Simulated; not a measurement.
# Sr2Pd4, PBE: a self-consistent calculation at fixed positions

Program: an electronic-structure code (development build), plane waves with its own PAW datasets. The cell matches entry 1523821 of the Crystallography Open Database, at 1.022 times its volume per atom.

## Input

Lengths are in Å, energies in eV and positions fractional. Keys for the starting density, mixing and convergence are left out.

```yaml
crystal:
  lattice:
    - [0.0, 3.927885, 3.927885]
    - [3.927885, 0.0, 3.927885]
    - [3.927885, 3.927885, 0.0]
  atoms:
    - { symbol: Sr, position: [0.0, 0.0, 0.0] }
    - { symbol: Sr, position: [0.25, 0.25, 0.25] }
    - { symbol: Pd, position: [0.625, 0.625, 0.625] }
    - { symbol: Pd, position: [0.125, 0.625, 0.625] }
    - { symbol: Pd, position: [0.625, 0.625, 0.125] }
    - { symbol: Pd, position: [0.625, 0.125, 0.625] }
kpoints:
  mp_grid: { grid: [4, 4, 4], shift: [0.0, 0.0, 0.0] }
magnetization:
  spin_polarized: false
scf:
  occupations: { method: fermi_dirac }
  lower_state_search: "off"
hamiltonian:
  pseudopotentials: { kind: paw }
  xc: pbe
basis:
  ecutwfc: 420
```

## Result

- Free energy: -34983.6748 eV per cell, -5830.6125 eV per atom (its zero depends on the PAW datasets)
- Energy extrapolated to zero smearing: -34983.6290 eV per cell
- Valence electrons: 92
- k-points at the start of the run: 8
- Spin: not polarised

Electrons near each atom are the smooth valence density's integral over a sphere (radii in Å: Sr 1.40, Pd 1.40). The spheres may overlap, only waves up to 11 Å⁻¹ are summed, and the values aren't ionic charges.

| Atom | Electrons |
|---|---|
| Sr 1 | 8.13 |
| Sr 2 | 8.13 |
| Pd 3 | 17.31 |
| Pd 4 | 17.31 |
| Pd 5 | 17.31 |
| Pd 6 | 17.31 |

Long-wave Fourier components of the smooth valence density, as its integral over the cell times exp(-iG·r), in electrons:

| h k l | d, Å | Re | Im |
|---|---|---|---|
| 0 0 1 | 4.535 | -14.2 | 14.2 |
| 0 1 0 | 4.535 | -14.2 | 14.2 |
| 1 0 0 | 4.535 | -14.2 | 14.2 |
| 1 1 1 | 4.535 | -14.2 | -14.2 |
| 0 1 -1 | 2.777 | 8.29 | 0.00 |
| 1 0 -1 | 2.777 | 8.29 | 0.00 |
| 1 1 2 | 2.777 | 8.29 | 0.00 |
| 1 2 1 | 2.777 | 8.29 | 0.00 |
| 1 -1 0 | 2.777 | 8.29 | 0.00 |
| 2 1 1 | 2.777 | 8.29 | 0.00 |
| 0 1 2 | 2.369 | 16.4 | 16.4 |
| 0 2 1 | 2.369 | 16.4 | 16.4 |
| 1 0 2 | 2.369 | 16.4 | 16.4 |
| 1 1 -1 | 2.369 | 16.4 | -16.4 |

This state isn't known to be the ground state.
